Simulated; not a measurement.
# C, a composed functional: a self-consistent calculation at fixed positions

Program: an electronic-structure code (development build), plane waves with its own PAW datasets. The system is an isolated atom, molecule or cluster in a periodic box.

## Input

Lengths are in Å, energies in eV and positions fractional. Keys for the starting density, mixing and convergence are left out.

```yaml
crystal:
  lattice:
    - [10.728768, 0.0, 0.0]
    - [0.0, 8.528249, 0.0]
    - [0.0, 0.0, 8.920532]
  atoms:
    - { symbol: C, position: [0.483856, 0.272782, 0.014169] }
kpoints:
  mp_grid: { grid: [1, 1, 1], shift: [0.0, 0.0, 0.0] }
magnetization:
  spin_polarized: false
scf:
  occupations: { method: fermi_dirac }
  lower_state_search: "off"
hamiltonian:
  pseudopotentials: { kind: paw }
  xc: { exchange: rpbe, correlation: lda }
basis:
  ecutwfc: 420
```

## Result

- Free energy: -249.6950 eV per cell, -249.6950 eV per atom (its zero depends on the PAW datasets)
- Energy extrapolated to zero smearing: -249.5040 eV per cell
- Valence electrons: 4
- k-points at the start of the run: 1
- Spin: not polarised

Electrons near each atom are the smooth valence density's integral over a sphere (radii in Å: C 1.06). The spheres may overlap, only waves up to 11 Å⁻¹ are summed, and the values aren't ionic charges.

| Atom | Electrons |
|---|---|
| C 1 | 2.87 |

Long-wave Fourier components of the smooth valence density, as its integral over the cell times exp(-iG·r), in electrons:

| h k l | d, Å | Re | Im |
|---|---|---|---|
| 1 0 0 | 10.729 | -3.76 | -0.38 |
| 0 0 1 | 8.921 | 3.67 | -0.33 |
| 0 1 0 | 8.528 | -0.52 | -3.62 |
| 1 0 1 | 6.859 | -3.49 | -0.04 |
| 1 0 -1 | 6.859 | -3.42 | -0.66 |
| 1 1 0 | 6.676 | 0.14 | 3.46 |
| 1 -1 0 | 6.676 | 0.84 | -3.36 |
| 0 1 1 | 6.164 | -0.78 | -3.29 |
| 0 1 -1 | 6.164 | -0.18 | -3.37 |
| 2 0 0 | 5.364 | 3.14 | 0.65 |
| 1 1 1 | 5.345 | 0.42 | 3.18 |
| 1 1 -1 | 5.345 | -0.15 | 3.20 |
| 1 -1 1 | 5.345 | 0.50 | -3.16 |
| 1 -1 -1 | 5.345 | 1.05 | -3.03 |

This state isn't known to be the ground state.
